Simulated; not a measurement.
# Be2LuB2, PBEsol: a self-consistent calculation at fixed positions

Program: an electronic-structure code (development build), plane waves with its own PAW datasets. The cell is a known structure type with other elements put in, then strained and with its atoms displaced. It was generated, and needn't be a real material.

## Input

Lengths are in Å, energies in eV and positions fractional. Keys for the starting density, mixing and convergence are left out.

```yaml
crystal:
  lattice:
    - [0.00911, 3.414436, -0.004749]
    - [3.427343, 0.00911, -0.012864]
    - [1.7353, 1.718076, -4.544082]
  atoms:
    - { symbol: Be, position: [0.753641, 0.243521, 0.484361] }
    - { symbol: Be, position: [0.262699, 0.741382, 0.49126] }
    - { symbol: Lu, position: [0.999355, 0.007257, 0.004606] }
    - { symbol: B, position: [0.365864, 0.388634, 0.230159] }
    - { symbol: B, position: [0.640737, 0.618582, 0.735473] }
kpoints:
  mp_grid: { grid: [6, 6, 4], shift: [0.0, 0.0, 0.5] }
magnetization:
  spin_polarized: false
scf:
  occupations: { method: fermi_dirac }
  lower_state_search: "off"
hamiltonian:
  pseudopotentials: { kind: paw }
  xc: pbesol
basis:
  ecutwfc: 420
```

## Result

- Free energy: -15099.2149 eV per cell, -3019.8430 eV per atom (its zero depends on the PAW datasets)
- Energy extrapolated to zero smearing: -15099.2031 eV per cell
- Valence electrons: 35
- k-points at the start of the run: 72
- Spin: not polarised

Electrons near each atom are the smooth valence density's integral over a sphere (radii in Å: Be 1.31, Lu 1.40, B 1.15). The spheres may overlap, only waves up to 11 Å⁻¹ are summed, and the values aren't ionic charges.

| Atom | Electrons |
|---|---|
| Be 1 | 2.41 |
| Be 2 | 2.41 |
| Lu 3 | 23.09 |
| B 4 | 2.77 |
| B 5 | 2.75 |

Long-wave Fourier components of the smooth valence density, as its integral over the cell times exp(-iG·r), in electrons:

| h k l | d, Å | Re | Im |
|---|---|---|---|
| 0 0 1 | 4.535 | 18.4 | -0.79 |
| 0 1 1 | 3.214 | 15.7 | -1.53 |
| 1 0 1 | 3.198 | 15.5 | -0.66 |
| 0 1 0 | 3.198 | 15.5 | -0.77 |
| 1 0 0 | 3.193 | 15.8 | 0.11 |
| 1 1 1 | 2.425 | 15.9 | -0.97 |
| 1 -1 0 | 2.413 | 15.8 | 0.81 |
| 0 1 2 | 2.276 | 15.2 | -1.23 |
| 0 0 2 | 2.268 | 13.0 | -1.10 |
| 1 0 2 | 2.267 | 15.0 | -0.56 |
| 1 0 -1 | 2.260 | 15.2 | 0.31 |
| 0 1 -1 | 2.259 | 15.1 | -0.38 |
| 1 1 2 | 2.145 | 13.7 | -1.26 |
| 1 -1 -1 | 2.133 | 13.4 | 1.00 |

This state isn't known to be the ground state.
